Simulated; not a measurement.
# Te6Nb3, a composed functional: a self-consistent calculation at fixed positions

Program: an electronic-structure code (development build), plane waves with its own PAW datasets. The cell is strained, with displaced atoms. It was generated, and needn't be a real material.

## Input

Lengths are in Å, energies in eV and positions fractional. Keys for the starting density, mixing and convergence are left out.

```yaml
crystal:
  lattice:
    - [0.084316, 3.633372, 0.018788]
    - [3.001976, -1.71013, 6.798139]
    - [6.68671, 0.117894, -6.926633]
  atoms:
    - { symbol: Te, position: [0.301, 0.602016, 0.384843] }
    - { symbol: Te, position: [0.722638, 0.40818, 0.618232] }
    - { symbol: Te, position: [0.971674, 0.979497, 0.690592] }
    - { symbol: Te, position: [0.988961, 0.00517, 0.30306] }
    - { symbol: Te, position: [0.655653, 0.312239, 0.016824] }
    - { symbol: Te, position: [0.383971, 0.718223, 0.987935] }
    - { symbol: Nb, position: [0.658224, 0.282676, 0.28948] }
    - { symbol: Nb, position: [0.380752, 0.724785, 0.705501] }
    - { symbol: Nb, position: [0.997034, 0.970535, 0.995985] }
kpoints:
  mp_grid: { grid: [5, 3, 2], shift: [0.0, 0.5, 0.5] }
magnetization:
  spin_polarized: false
scf:
  occupations: { method: gaussian, width: 0.0519 }
  lower_state_search: "off"
hamiltonian:
  pseudopotentials: { kind: paw }
  xc: { exchange: r2scan, correlation: pbe }
basis:
  ecutwfc: 500
```

## Result

- Free energy: -55659.7341 eV per cell, -6184.4149 eV per atom (its zero depends on the PAW datasets)
- Energy extrapolated to zero smearing: -55659.7294 eV per cell
- Valence electrons: 135
- k-points at the start of the run: 15
- Spin: not polarised

Electrons near each atom are the smooth valence density's integral over a sphere (radii in Å: Te 1.40, Nb 1.40). The spheres may overlap, only waves up to 11 Å⁻¹ are summed, and the values aren't ionic charges.

| Atom | Electrons |
|---|---|
| Te 1 | 14.15 |
| Te 2 | 14.15 |
| Te 3 | 14.23 |
| Te 4 | 14.19 |
| Te 5 | 14.10 |
| Te 6 | 14.37 |
| Nb 7 | 11.21 |
| Nb 8 | 11.35 |
| Nb 9 | 11.33 |

Long-wave Fourier components of the smooth valence density, as its integral over the cell times exp(-iG·r), in electrons:

| h k l | d, Å | Re | Im |
|---|---|---|---|
| 0 0 1 | 8.927 | 2.91 | -0.22 |
| 0 1 0 | 6.914 | 3.73 | 5.09 |
| 0 1 -1 | 6.844 | 26.5 | 1.02 |
| 0 1 1 | 4.684 | -2.95 | 1.47 |
| 0 1 -2 | 4.619 | -7.89 | 1.51 |
| 0 0 2 | 4.463 | 1.10 | -1.56 |
| 0 2 -1 | 3.727 | -8.94 | 5.67 |
| 1 0 0 | 3.547 | -0.19 | 6.18 |
| 1 -1 0 | 3.477 | 0.16 | 1.93 |
| 0 2 0 | 3.457 | 3.46 | 8.39 |
| 0 2 -2 | 3.422 | -33.0 | 4.15 |
| 1 -1 1 | 3.393 | -1.95 | -1.39 |
| 1 0 -1 | 3.365 | -4.74 | 1.10 |
| 0 1 2 | 3.238 | -19.6 | 2.38 |

This state isn't known to be the ground state.
